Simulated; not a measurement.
# Pb3O4H2I2, a composed functional: a self-consistent calculation at fixed positions

Program: an electronic-structure code (development build), plane waves with its own PAW datasets. The cell is a crystal's, with a point defect. It was generated, and needn't be a real material.

## Input

Lengths are in Å, energies in eV and positions fractional. Keys for the starting density, mixing and convergence are left out.

```yaml
crystal:
  lattice:
    - [0.015045, 4.06853, 0.00393]
    - [6.772583, -2.009094, -0.030422]
    - [3.378385, 0.003801, -8.946205]
  atoms:
    - { symbol: Pb, position: [0.347373, 0.70037, 0.537573] }
    - { symbol: Pb, position: [0.65839, 0.317174, 0.863087] }
    - { symbol: Pb, position: [0.337578, 0.667976, 0.138113] }
    - { symbol: O, position: [0.752473, 0.496596, 0.610808] }
    - { symbol: O, position: [0.247203, 0.502622, 0.391368] }
    - { symbol: O, position: [0.734683, 0.478868, 0.169446] }
    - { symbol: O, position: [0.258936, 0.516967, 0.8277] }
    - { symbol: H, position: [0.697656, 0.388674, 0.114614] }
    - { symbol: H, position: [0.301636, 0.623531, 0.8811] }
    - { symbol: I, position: [0.479003, 0.982517, 0.769813] }
    - { symbol: I, position: [0.510766, 0.025401, 0.22947] }
kpoints:
  mp_grid: { grid: [5, 3, 2], shift: [0.5, 0.5, 0.5] }
magnetization:
  spin_polarized: false
scf:
  occupations: { method: fermi_dirac, width: 0.0124 }
  lower_state_search: "off"
hamiltonian:
  pseudopotentials: { kind: paw }
  xc: { exchange: r2scan, correlation: pbe }
basis:
  ecutwfc: 500
```

## Result

- Free energy: -53113.7281 eV per cell, -4828.5207 eV per atom (its zero depends on the PAW datasets)
- Energy extrapolated to zero smearing: -53113.7277 eV per cell
- Valence electrons: 102
- k-points at the start of the run: 15
- Spin: not polarised

Electrons near each atom are the smooth valence density's integral over a sphere (radii in Å: Pb 1.40, O 0.95, H 0.66, I 1.40). The spheres may overlap, only waves up to 11 Å⁻¹ are summed, and the values aren't ionic charges.

| Atom | Electrons |
|---|---|
| Pb 1 | 11.82 |
| Pb 2 | 11.95 |
| Pb 3 | 11.93 |
| O 4 | 5.52 |
| O 5 | 5.49 |
| O 6 | 5.85 |
| O 7 | 5.79 |
| H 8 | 1.17 |
| H 9 | 0.94 |
| I 10 | 15.16 |
| I 11 | 15.16 |

Long-wave Fourier components of the smooth valence density, as its integral over the cell times exp(-iG·r), in electrons:

| h k l | d, Å | Re | Im |
|---|---|---|---|
| 0 0 1 | 8.932 | 5.89 | 2.97 |
| 0 1 1 | 6.345 | 10.5 | -11.2 |
| 0 1 0 | 6.333 | -8.84 | 9.70 |
| 0 1 2 | 4.481 | -3.95 | 11.2 |
| 0 1 -1 | 4.468 | -3.23 | -9.65 |
| 0 0 2 | 4.466 | -23.1 | -4.70 |
| 1 0 0 | 3.882 | -40.5 | -8.36 |
| 1 -1 0 | 3.865 | -40.7 | 6.14 |
| 1 0 1 | 3.709 | -9.31 | 5.98 |
| 1 -1 -1 | 3.700 | -10.0 | -5.27 |
| 1 0 -1 | 3.428 | -0.91 | 7.67 |
| 1 -1 1 | 3.412 | 1.62 | -8.30 |
| 0 2 1 | 3.390 | -12.2 | 1.90 |
| 0 2 2 | 3.172 | -40.2 | -1.24 |

This state isn't known to be the ground state.
